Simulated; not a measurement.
# OCo, a composed functional: a self-consistent calculation at fixed positions

Program: an electronic-structure code (development build), plane waves with its own PAW datasets. The cell is a known structure type with other elements put in, at an estimated volume. It was generated, and needn't be a real material.

## Input

Lengths are in Å, energies in eV and positions fractional. Keys for the starting density, mixing and convergence are left out.

```yaml
crystal:
  lattice:
    - [0.0, 1.996867, 1.996867]
    - [1.996867, 0.0, 1.996867]
    - [1.996867, 1.996867, 0.0]
  atoms:
    - { symbol: O, position: [0.5, 0.5, 0.5] }
    - { symbol: Co, position: [0.0, 0.0, 0.0], spin: 3.0 }
kpoints:
  mp_grid: { grid: [8, 8, 8], shift: [0, 0, 0] }
magnetization:
  spin_polarized: true
scf:
  occupations: { method: fermi_dirac }
hamiltonian:
  pseudopotentials: { kind: paw }
  xc:
    exchange: pbe
    correlation: pbe
    exx: [{ coeff: 0.231, omega: 0.881 }, { coeff: 0.079 }]
basis:
  ecutwfc: 420
```

## Result

- Free energy: -5691.0432 eV per cell, -2845.5216 eV per atom (its zero depends on the PAW datasets)
- Energy extrapolated to zero smearing: -5691.0431 eV per cell
- Valence electrons: 23
- k-points at the start of the run: 29
- Spin: collinear
- Total spin moment of the cell: about 3.0 μB

Electrons near each atom are the smooth valence density's integral over a sphere (radii in Å: O 0.95, Co 1.39). The spheres may overlap, only waves up to 11 Å⁻¹ are summed, and the values aren't ionic charges. The spin moments are the program's own, from other spheres that don't overlap.

| Atom | Electrons | Spin moment, μB |
|---|---|---|
| O 1 | 5.93 | 0.29 |
| Co 2 | 17.24 | 2.56 |

Long-wave Fourier components of the smooth valence density, as its integral over the cell times exp(-iG·r), in electrons:

| h k l | d, Å | Re | Im |
|---|---|---|---|
| 0 1 0 | 2.306 | 7.14 | 0.00 |
| 1 0 0 | 2.306 | 7.08 | 0.00 |
| 1 1 1 | 2.306 | 7.08 | 0.00 |
| 0 0 1 | 2.306 | 7.08 | 0.00 |
| 1 1 0 | 1.997 | 12.7 | 0.00 |
| 0 1 1 | 1.997 | 12.7 | 0.00 |
| 1 0 1 | 1.997 | 12.7 | 0.00 |
| 1 2 1 | 1.412 | 8.28 | 0.00 |
| 1 -1 0 | 1.412 | 8.28 | 0.00 |
| 2 1 1 | 1.412 | 8.09 | 0.00 |
| 0 1 -1 | 1.412 | 8.28 | 0.00 |
| 1 0 -1 | 1.412 | 8.09 | 0.00 |
| 1 1 2 | 1.412 | 8.09 | 0.00 |
| 1 2 0 | 1.204 | 4.19 | 0.00 |

This state isn't known to be the ground state.
